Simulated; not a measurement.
# HoClO4Bi2, revPBE: a self-consistent calculation at fixed positions

Program: an electronic-structure code (development build), plane waves with its own PAW datasets. The cell is disordered. It was generated, and needn't be a real material.

## Input

Lengths are in Å, energies in eV and positions fractional. Keys for the starting density, mixing and convergence are left out.

```yaml
crystal:
  lattice:
    - [4.943518, 0.241972, -0.316681]
    - [-1.120941, 5.600021, 0.041835]
    - [-0.282588, 0.811328, 5.118611]
  atoms:
    - { symbol: Ho, position: [0.019443, 0.453474, 0.161857] }
    - { symbol: Cl, position: [0.215718, 0.254934, 0.716971] }
    - { symbol: O, position: [0.797117, 0.67929, 0.683257] }
    - { symbol: O, position: [0.502092, 0.502873, 0.915638] }
    - { symbol: O, position: [0.267875, 0.775115, 0.760965] }
    - { symbol: O, position: [0.42514, 0.597041, 0.541653] }
    - { symbol: Bi, position: [0.370338, 0.985388, 0.253797] }
    - { symbol: Bi, position: [0.692068, 0.067911, 0.773171] }
kpoints:
  mp_grid: { grid: [4, 3, 4], shift: [0.5, 0.5, 0.5] }
magnetization:
  spin_polarized: false
scf:
  occupations: { method: fermi_dirac }
  lower_state_search: "off"
hamiltonian:
  pseudopotentials: { kind: paw }
  xc: revpbe
basis:
  ecutwfc: 420
```

## Result

- Free energy: -39485.0653 eV per cell, -4935.6332 eV per atom (its zero depends on the PAW datasets)
- Energy extrapolated to zero smearing: -39484.6474 eV per cell
- Valence electrons: 82
- k-points at the start of the run: 24
- Spin: not polarised

Electrons near each atom are the smooth valence density's integral over a sphere (radii in Å: Ho 1.40, Cl 1.28, O 0.95, Bi 1.40). The spheres may overlap, only waves up to 11 Å⁻¹ are summed, and the values aren't ionic charges.

| Atom | Electrons |
|---|---|
| Ho 1 | 18.78 |
| Cl 2 | 6.34 |
| O 3 | 5.34 |
| O 4 | 5.40 |
| O 5 | 5.36 |
| O 6 | 5.37 |
| Bi 7 | 12.76 |
| Bi 8 | 12.73 |

Long-wave Fourier components of the smooth valence density, as the integral over the cell of the density times exp(-iG·r), in electrons:

| h k l | d, Å | Re | Im |
|---|---|---|---|
| 0 1 0 | 5.577 | -5.86 | -1.00 |
| 0 0 1 | 5.095 | 7.11 | 4.85 |
| 1 0 0 | 4.886 | -2.79 | -7.59 |
| 0 1 1 | 4.097 | -10.7 | 0.73 |
| 1 -1 0 | 3.943 | -18.4 | 8.63 |
| 1 0 -1 | 3.689 | 18.7 | 12.7 |
| 0 1 -1 | 3.497 | -1.63 | -12.5 |
| 1 1 0 | 3.456 | -14.2 | -4.10 |
| 1 -1 -1 | 3.434 | -2.65 | -15.8 |
| 1 0 1 | 3.383 | -4.78 | -9.88 |
| 1 1 1 | 2.910 | -17.1 | 17.2 |
| 1 -1 1 | 2.876 | -12.0 | 16.0 |
| 1 1 -1 | 2.813 | 8.14 | -15.5 |
| 0 2 0 | 2.789 | 18.6 | -2.84 |

This state isn't known to be the ground state. Spin polarisation was switched off, and a magnetic state may lie much lower.
